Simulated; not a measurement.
# TeO4H4, PBE: a self-consistent calculation at fixed positions

Program: an electronic-structure code (development build), plane waves with its own PAW datasets. The system is an isolated atom, molecule or cluster in a periodic box.

## Input

Lengths are in Å, energies in eV and positions fractional. Keys for the starting density, mixing and convergence are left out.

```yaml
crystal:
  lattice:
    - [15.532587, 0.0, 0.0]
    - [0.0, 15.532587, 0.0]
    - [0.0, 0.0, 15.532587]
  atoms:
    - { symbol: Te, position: [0.5, 0.5, 0.5] }
    - { symbol: O, position: [0.577225187, 0.577225187, 0.577225187] }
    - { symbol: H, position: [0.569335653, 0.569335653, 0.638723674] }
    - { symbol: O, position: [0.577225187, 0.422774813, 0.422774813] }
    - { symbol: H, position: [0.615594334, 0.384405666, 0.453793688] }
    - { symbol: O, position: [0.422774813, 0.577225187, 0.422774813] }
    - { symbol: H, position: [0.384405666, 0.615594334, 0.453793688] }
    - { symbol: O, position: [0.422774813, 0.422774813, 0.577225187] }
    - { symbol: H, position: [0.430664347, 0.430664347, 0.638723674] }
kpoints:
  mp_grid: { grid: [1, 1, 1], shift: [0.0, 0.0, 0.0] }
magnetization:
  spin_polarized: false
scf:
  occupations: { method: fermi_dirac }
  lower_state_search: "off"
hamiltonian:
  pseudopotentials: { kind: paw }
  xc: pbe
basis:
  ecutwfc: 420
```

## Result

- Free energy: -9309.1742 eV per cell, -1034.3527 eV per atom (its zero depends on the PAW datasets)
- Energy extrapolated to zero smearing: -9309.1742 eV per cell
- Valence electrons: 44
- k-points at the start of the run: 1
- Spin: not polarised

Electrons near each atom are the smooth valence density's integral over a sphere (radii in Å: Te 1.40, O 0.95, H 0.66). The spheres may overlap, only waves up to 11 Å⁻¹ are summed, and the values aren't ionic charges.

| Atom | Electrons |
|---|---|
| Te 1 | 14.06 |
| O 2 | 5.77 |
| H 3 | 1.04 |
| O 4 | 5.78 |
| H 5 | 1.03 |
| O 6 | 5.78 |
| H 7 | 1.03 |
| O 8 | 5.77 |
| H 9 | 1.04 |

Long-wave Fourier components of the smooth valence density, as its integral over the cell times exp(-iG·r), in electrons:

| h k l | d, Å | Re | Im |
|---|---|---|---|
| 0 0 1 | 15.533 | -39.7 | 0.67 |
| 0 1 0 | 15.533 | -39.8 | 0.00 |
| 1 0 0 | 15.533 | -39.8 | 0.00 |
| 0 1 1 | 10.983 | 36.0 | -0.67 |
| 0 1 -1 | 10.983 | 36.0 | 0.67 |
| 1 0 1 | 10.983 | 36.0 | -0.67 |
| 1 0 -1 | 10.983 | 36.0 | 0.67 |
| 1 1 0 | 10.983 | 36.4 | 0.00 |
| 1 -1 0 | 10.983 | 35.7 | 0.00 |
| 1 1 1 | 8.968 | -33.2 | -2.25 |
| 1 1 -1 | 8.968 | -33.2 | 2.25 |
| 1 -1 1 | 8.968 | -32.4 | 3.54 |
| 1 -1 -1 | 8.968 | -32.4 | -3.54 |
| 0 0 2 | 7.766 | 28.6 | -0.66 |

This state isn't known to be the ground state.
